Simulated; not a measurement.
# Ba2Si2Zn2, PBE: a self-consistent calculation at fixed positions

Program: an electronic-structure code (development build), plane waves with its own PAW datasets. The cell is strained, with displaced atoms. It was generated, and needn't be a real material.

## Input

Lengths are in Å, energies in eV and positions fractional. Keys for the starting density, mixing and convergence are left out.

```yaml
crystal:
  lattice:
    - [2.20165, 3.786387, 0.064632]
    - [-2.246788, 3.812448, 0.022628]
    - [0.092712, 0.111198, 9.556301]
  atoms:
    - { symbol: Ba, position: [0.071008, 0.960834, 0.028821] }
    - { symbol: Ba, position: [0.961762, 0.007292, 0.507182] }
    - { symbol: Si, position: [0.337054, 0.367636, 0.252501] }
    - { symbol: Si, position: [0.662291, 0.638313, 0.735478] }
    - { symbol: Zn, position: [0.326097, 0.308737, 0.727201] }
    - { symbol: Zn, position: [0.705901, 0.663621, 0.244588] }
kpoints:
  mp_grid: { grid: [5, 5, 2], shift: [0.0, 0.5, 0.0] }
magnetization:
  spin_polarized: false
scf:
  occupations: { method: fermi_dirac }
  lower_state_search: "off"
hamiltonian:
  pseudopotentials: { kind: paw }
  xc: pbe
basis:
  ecutwfc: 420
```

## Result

- Free energy: -19810.6520 eV per cell, -3301.7753 eV per atom (its zero depends on the PAW datasets)
- Energy extrapolated to zero smearing: -19810.6277 eV per cell
- Valence electrons: 52
- k-points at the start of the run: 26
- Spin: not polarised

Electrons near each atom are the smooth valence density's integral over a sphere (radii in Å: Ba 1.40, Si 1.40, Zn 1.40). The spheres may overlap, only waves up to 11 Å⁻¹ are summed, and the values aren't ionic charges.

| Atom | Electrons |
|---|---|
| Ba 1 | 7.41 |
| Ba 2 | 7.41 |
| Si 3 | 3.26 |
| Si 4 | 3.20 |
| Zn 5 | 11.28 |
| Zn 6 | 11.34 |

Long-wave Fourier components of the smooth valence density, as the integral over the cell of the density times exp(-iG·r), in electrons:

| h k l | d, Å | Re | Im |
|---|---|---|---|
| 0 0 1 | 9.553 | -1.79 | -1.30 |
| 0 0 2 | 4.777 | -13.1 | -6.80 |
| 0 1 0 | 3.859 | -1.08 | 0.30 |
| 1 0 0 | 3.818 | 0.30 | -0.27 |
| 1 1 0 | 3.798 | -4.19 | 0.19 |
| 0 1 -1 | 3.584 | -13.8 | 1.74 |
| 1 0 1 | 3.580 | 13.8 | -3.84 |
| 0 1 1 | 3.572 | 14.2 | 3.63 |
| 1 1 1 | 3.558 | -9.82 | -3.24 |
| 1 0 -1 | 3.511 | -13.3 | 0.62 |
| 1 1 -1 | 3.502 | 11.1 | -2.42 |
| 0 0 3 | 3.184 | 2.58 | -0.63 |
| 1 0 2 | 3.024 | 11.7 | -1.50 |
| 0 1 -2 | 3.009 | 16.5 | 1.12 |

This state isn't known to be the ground state.
